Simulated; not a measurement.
# PdY, PBE: a self-consistent calculation at fixed positions

Program: an electronic-structure code (development build), plane waves with its own PAW datasets. The cell is a known structure type with other elements put in, then strained and with its atoms displaced. It was generated, and needn't be a real material.

## Input

Lengths are in Å, energies in eV and positions fractional. Keys for the starting density, mixing and convergence are left out.

```yaml
crystal:
  lattice:
    - [3.445676, 0.037646, 0.03683]
    - [0.037646, 3.427188, 0.125615]
    - [0.03683, 0.125615, 3.416004]
  atoms:
    - { symbol: Pd, position: [0.002709, 0.998064, 0.991293] }
    - { symbol: "Y", position: [0.512688, 0.4992, 0.500338] }
kpoints:
  mp_grid: { grid: [5, 5, 5], shift: [0.5, 0.5, 0.0] }
magnetization:
  spin_polarized: false
scf:
  occupations: { method: fermi_dirac }
  lower_state_search: "off"
hamiltonian:
  pseudopotentials: { kind: paw }
  xc: pbe
basis:
  ecutwfc: 420
```

## Result

- Free energy: -10823.2011 eV per cell, -5411.6005 eV per atom (its zero depends on the PAW datasets)
- Energy extrapolated to zero smearing: -10823.1796 eV per cell
- Valence electrons: 29
- k-points at the start of the run: 63
- Spin: not polarised

Electrons near each atom are the smooth valence density's integral over a sphere (radii in Å: Pd 1.40, Y 1.40). The spheres may overlap, only waves up to 11 Å⁻¹ are summed, and the values aren't ionic charges.

| Atom | Electrons |
|---|---|
| Pd 1 | 17.39 |
| Y 2 | 8.98 |

Long-wave Fourier components of the smooth valence density, as its integral over the cell times exp(-iG·r), in electrons:

| h k l | d, Å | Re | Im |
|---|---|---|---|
| 1 0 0 | 3.445 | 6.85 | 0.27 |
| 0 1 0 | 3.420 | 6.82 | 0.13 |
| 0 0 1 | 3.409 | 6.78 | 0.72 |
| 0 1 1 | 2.507 | 14.0 | 0.67 |
| 1 1 0 | 2.452 | 13.6 | -0.35 |
| 1 0 1 | 2.448 | 13.6 | 0.04 |
| 1 -1 0 | 2.402 | 13.3 | -0.60 |
| 1 0 -1 | 2.399 | 13.2 | -0.97 |
| 0 1 -1 | 2.331 | 12.8 | -0.36 |
| 1 1 1 | 2.057 | 4.55 | 0.61 |
| 1 -1 -1 | 1.999 | 4.39 | -0.37 |
| 1 1 -1 | 1.931 | 4.21 | -0.22 |
| 1 -1 1 | 1.930 | 4.23 | 0.41 |
| 2 0 0 | 1.722 | 7.62 | -0.50 |

This state isn't known to be the ground state.
